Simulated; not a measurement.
# Ir10P5, PBE: a self-consistent calculation at fixed positions

Program: an electronic-structure code (development build), plane waves with its own PAW datasets. The cell is a slab in vacuum. It was generated, and needn't be a real material.

## Input

Lengths are in Å, energies in eV and positions fractional. Keys for the starting density, mixing and convergence are left out.

```yaml
crystal:
  lattice:
    - [3.891641, 0.0, 0.0]
    - [-1.725998, 3.261983, 0.0]
    - [0.0, 0.0, 33.26438404]
  atoms:
    - { symbol: Ir, position: [0.258973, 0.706815, 0.26987254] }
    - { symbol: Ir, position: [0.64418, 0.364796, 0.36911325] }
    - { symbol: Ir, position: [0.103562, 0.104841, 0.46351234] }
    - { symbol: Ir, position: [0.45385, 0.679783, 0.56165221] }
    - { symbol: Ir, position: [0.78467, 0.452315, 0.65142511] }
    - { symbol: Ir, position: [0.999689, 0.078507, 0.31784325] }
    - { symbol: Ir, position: [0.303277, 0.683634, 0.41636176] }
    - { symbol: Ir, position: [0.721368, 0.371655, 0.50764762] }
    - { symbol: Ir, position: [0.09743, 0.008485, 0.60687609] }
    - { symbol: Ir, position: [0.480948, 0.769396, 0.71341801] }
    - { symbol: P, position: [0.30565, 0.692096, 0.34259569] }
    - { symbol: P, position: [0.757018, 0.374453, 0.44353298] }
    - { symbol: P, position: [0.060989, 0.03273, 0.53285705] }
    - { symbol: P, position: [0.448675, 0.750632, 0.63129885] }
    - { symbol: P, position: [0.759492, 0.360689, 0.73012746] }
kpoints:
  mp_grid: { grid: [5, 6, 1], shift: [0.0, 0.0, 0.0] }
magnetization:
  spin_polarized: false
scf:
  occupations: { method: fermi_dirac }
hamiltonian:
  pseudopotentials: { kind: paw }
  xc: pbe
basis:
  ecutwfc: 420
```

## Result

- Free energy: -123127.1575 eV per cell, -8208.4772 eV per atom (its zero depends on the PAW datasets)
- Energy extrapolated to zero smearing: -123127.0195 eV per cell
- Valence electrons: 195
- k-points at the start of the run: 16
- Spin: not polarised

Electrons near each atom are the smooth valence density's integral over a sphere (radii in Å: Ir 1.40, P 1.39). The spheres may overlap, only waves up to 11 Å⁻¹ are summed, and the values aren't ionic charges.

| Atom | Electrons |
|---|---|
| Ir 1 | 15.75 |
| Ir 2 | 16.37 |
| Ir 3 | 16.86 |
| Ir 4 | 16.49 |
| Ir 5 | 16.52 |
| Ir 6 | 16.31 |
| Ir 7 | 16.66 |
| Ir 8 | 16.72 |
| Ir 9 | 16.71 |
| Ir 10 | 16.29 |
| P 11 | 5.96 |
| P 12 | 6.73 |
| P 13 | 5.90 |
| P 14 | 6.22 |
| P 15 | 5.39 |

Long-wave Fourier components of the smooth valence density, as its integral over the cell times exp(-iG·r), in electrons:

| h k l | d, Å | Re | Im |
|---|---|---|---|
| 0 0 1 | 33.264 | -127 | -5.23 |
| 0 0 2 | 16.632 | 7.86 | 2.15 |
| 0 0 3 | 11.088 | 36.0 | 3.48 |
| 0 0 4 | 8.316 | -3.30 | -2.20 |
| 0 0 5 | 6.653 | -17.4 | -4.03 |
| 0 0 6 | 5.544 | -1.94 | 7.48 |
| 0 0 7 | 4.752 | 12.9 | -6.93 |
| 0 0 8 | 4.158 | 4.99 | 4.51 |
| 0 0 9 | 3.696 | -14.8 | 0.93 |
| 1 0 0 | 3.440 | -3.91 | -7.85 |
| 1 0 1 | 3.421 | -16.5 | -10.2 |
| 1 0 -1 | 3.421 | 17.0 | 14.6 |
| 1 0 2 | 3.369 | 12.2 | 7.37 |
| 1 0 -2 | 3.369 | -4.65 | -0.91 |

This state isn't known to be the ground state.
